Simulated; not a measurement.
# Co2Sb4, BLYP with spin-orbit coupling: a self-consistent calculation at fixed positions

Program: an electronic-structure code (development build), plane waves with its own PAW datasets. The cell is a known structure type with other elements put in, then strained and with its atoms displaced. It was generated, and needn't be a real material.

## Input

Lengths are in Å, energies in eV and positions fractional. Keys for the starting density, mixing and convergence are left out.

```yaml
crystal:
  lattice:
    - [5.358155, 0.015109, 0.043862]
    - [0.018417, 6.499887, 0.143236]
    - [0.032503, 0.08708, 3.741683]
  atoms:
    - { symbol: Co, position: [0.008988, 0.985573, 0.052686] }
    - { symbol: Co, position: [0.495553, 0.482315, 0.484912] }
    - { symbol: Sb, position: [0.224919, 0.345784, 0.014532] }
    - { symbol: Sb, position: [0.792644, 0.631521, 0.031346] }
    - { symbol: Sb, position: [0.690875, 0.14541, 0.488717] }
    - { symbol: Sb, position: [0.279096, 0.84326, 0.534074] }
kpoints:
  mp_grid: { grid: [4, 3, 5], shift: [0.0, 0.0, 0.0] }
magnetization:
  noncollinear: true
  spin_orbit: true
scf:
  occupations: { method: fermi_dirac }
hamiltonian:
  pseudopotentials: { kind: paw_fr }
  xc: blyp
basis:
  ecutwfc: 420
```

## Result

- Free energy: -36283.7705 eV per cell, -6047.2951 eV per atom (its zero depends on the PAW datasets)
- Energy extrapolated to zero smearing: -36283.7154 eV per cell
- Valence electrons: 94
- k-points at the start of the run: 31
- Spin: spinor wavefunctions, with every site's spin moment under 0.01 μB

Electrons near each atom are the smooth valence density's integral over a sphere (radii in Å: Co 1.39, Sb 1.40). The spheres may overlap, only waves up to 11 Å⁻¹ are summed, and the values aren't ionic charges.

| Atom | Electrons |
|---|---|
| Co 1 | 16.82 |
| Co 2 | 17.00 |
| Sb 3 | 13.22 |
| Sb 4 | 13.17 |
| Sb 5 | 13.18 |
| Sb 6 | 13.21 |

Long-wave Fourier components of the smooth valence density, as the integral over the cell of the density times exp(-iG·r), in electrons:

| h k l | d, Å | Re | Im |
|---|---|---|---|
| 0 1 0 | 6.495 | -1.01 | -0.94 |
| 1 0 0 | 5.357 | -1.54 | -2.24 |
| 1 1 0 | 4.143 | 22.6 | 3.95 |
| 1 -1 0 | 4.123 | 21.8 | -6.29 |
| 0 0 1 | 3.739 | -0.69 | -7.40 |
| 0 1 1 | 3.305 | 1.55 | 0.86 |
| 0 2 0 | 3.247 | 15.6 | 4.31 |
| 0 1 -1 | 3.179 | 4.33 | 2.01 |
| 1 0 1 | 3.090 | 36.8 | -4.08 |
| 1 0 -1 | 3.042 | 30.3 | 3.25 |
| 1 1 1 | 2.835 | -24.1 | -5.03 |
| 1 -1 -1 | 2.792 | 25.8 | 6.54 |
| 1 2 0 | 2.783 | 31.6 | 2.53 |
| 1 -2 0 | 2.771 | -30.0 | 2.43 |

This state isn't known to be the ground state.
